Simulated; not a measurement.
# PRh2, PBE: a self-consistent calculation at fixed positions

Program: an electronic-structure code (development build), plane waves with its own PAW datasets. The cell is strained, with displaced atoms. It was generated, and needn't be a real material.

## Input

Lengths are in Å, energies in eV and positions fractional. Keys for the starting density, mixing and convergence are left out.

```yaml
crystal:
  lattice:
    - [0.021974, 2.810687, 2.671027]
    - [2.653753, 0.073183, 2.619818]
    - [2.704393, 2.810119, 0.022543]
  atoms:
    - { symbol: P, position: [0.009516, 0.997081, 0.014736] }
    - { symbol: Rh, position: [0.215708, 0.194948, 0.290259] }
    - { symbol: Rh, position: [0.724483, 0.750187, 0.739318] }
kpoints:
  mp_grid: { grid: [6, 6, 6], shift: [0.5, 0.0, 0.0] }
magnetization:
  spin_polarized: false
scf:
  occupations: { method: fermi_dirac }
  lower_state_search: "off"
hamiltonian:
  pseudopotentials: { kind: paw }
  xc: pbe
basis:
  ecutwfc: 420
```

## Result

- Free energy: -13562.8235 eV per cell, -4520.9412 eV per atom (its zero depends on the PAW datasets)
- Energy extrapolated to zero smearing: -13562.8074 eV per cell
- Valence electrons: 39
- k-points at the start of the run: 108
- Spin: not polarised

Electrons near each atom are the smooth valence density's integral over a sphere (radii in Å: P 1.39, Rh 1.40). The spheres may overlap, only waves up to 11 Å⁻¹ are summed, and the values aren't ionic charges.

| Atom | Electrons |
|---|---|
| P 1 | 5.99 |
| Rh 2 | 16.92 |
| Rh 3 | 16.92 |

Long-wave Fourier components of the smooth valence density, as the integral over the cell of the density times exp(-iG·r), in electrons:

| h k l | d, Å | Re | Im |
|---|---|---|---|
| 1 1 1 | 3.149 | 1.02 | -0.50 |
| 1 0 0 | 3.118 | 2.49 | 0.00 |
| 0 0 1 | 3.116 | -1.64 | 0.15 |
| 0 1 0 | 3.040 | 5.49 | 0.68 |
| 1 0 1 | 2.772 | -18.3 | -2.15 |
| 0 1 1 | 2.667 | -17.8 | -1.65 |
| 1 1 0 | 2.633 | -16.1 | -6.67 |
| 1 1 2 | 1.948 | 12.7 | 2.14 |
| 2 1 1 | 1.936 | 11.6 | 5.49 |
| 1 -1 0 | 1.897 | 12.3 | 0.17 |
| 1 0 -1 | 1.885 | 11.6 | 3.28 |
| 0 1 -1 | 1.884 | 11.2 | 3.00 |
| 1 2 1 | 1.863 | 10.6 | 4.91 |
| 2 1 2 | 1.682 | -0.97 | -0.34 |

This state isn't known to be the ground state.
